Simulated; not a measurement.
# Ge2Te2Zr2, a composed functional: a self-consistent calculation at fixed positions

Program: an electronic-structure code (development build), plane waves with its own PAW datasets. The cell is strained, with displaced atoms. It was generated, and needn't be a real material.

## Input

Lengths are in Å, energies in eV and positions fractional. Keys for the starting density, mixing and convergence are left out.

```yaml
crystal:
  lattice:
    - [4.008878, 0.013864, 0.088428]
    - [0.013864, 3.905476, -0.01864]
    - [0.196688, -0.04146, 8.675346]
  atoms:
    - { symbol: Ge, position: [0.003812, 0.946059, 0.027247] }
    - { symbol: Ge, position: [0.468631, 0.573092, 0.010554] }
    - { symbol: Te, position: [0.965189, 0.529669, 0.627212] }
    - { symbol: Te, position: [0.338546, 0.051688, 0.400737] }
    - { symbol: Zr, position: [0.969695, 0.49087, 0.220538] }
    - { symbol: Zr, position: [0.419812, 0.954772, 0.723889] }
kpoints:
  mp_grid: { grid: [3, 3, 1], shift: [0, 0, 0] }
magnetization:
  spin_polarized: false
scf:
  occupations: { method: fermi_dirac, width: 0.055 }
hamiltonian:
  pseudopotentials: { kind: paw }
  xc:
    exchange: hjs_pbesol
    correlation: pbesol
    exx: { coeff: 0.163, omega: 0.17 }
basis:
  ecutwfc: 420
```

## Result

The hybrid ran on the mesh above. Its free energy and density were then corrected to a 5×5×2 mesh, by adding the change that a PBEsol run showed between the two meshes.

- Free energy: -30642.2981 eV per cell, -5107.0497 eV per atom (its zero depends on the PAW datasets)
- Valence electrons: 84
- k-points at the start of the run: 5
- Spin: not polarised

Electrons near each atom are the smooth valence density's integral over a sphere (radii in Å: Ge 1.40, Te 1.40, Zr 1.40). The spheres may overlap, only waves up to 11 Å⁻¹ are summed, and the values aren't ionic charges.

| Atom | Electrons |
|---|---|
| Ge 1 | 13.26 |
| Ge 2 | 13.12 |
| Te 3 | 14.32 |
| Te 4 | 14.25 |
| Zr 5 | 10.13 |
| Zr 6 | 10.01 |

Long-wave Fourier components of the smooth valence density, as its integral over the cell times exp(-iG·r), in electrons:

| h k l | d, Å | Re | Im |
|---|---|---|---|
| 0 0 1 | 8.669 | 4.18 | -1.15 |
| 0 0 2 | 4.334 | 10.3 | -11.6 |
| 1 0 0 | 4.006 | 6.29 | -12.1 |
| 0 1 0 | 3.905 | -0.20 | 8.77 |
| 1 0 1 | 3.700 | -2.86 | 1.12 |
| 1 0 -1 | 3.576 | 2.29 | 7.39 |
| 0 1 -1 | 3.574 | 1.92 | 10.3 |
| 0 1 1 | 3.548 | -7.86 | 7.98 |
| 1 0 2 | 3.010 | 6.15 | -19.4 |
| 0 1 -2 | 2.916 | -3.43 | -10.7 |
| 0 0 3 | 2.889 | 26.4 | -9.28 |
| 0 1 2 | 2.887 | 9.60 | 20.4 |
| 1 0 -2 | 2.878 | -11.0 | 12.9 |
| 1 1 0 | 2.807 | -6.77 | -10.6 |

This state isn't known to be the ground state.
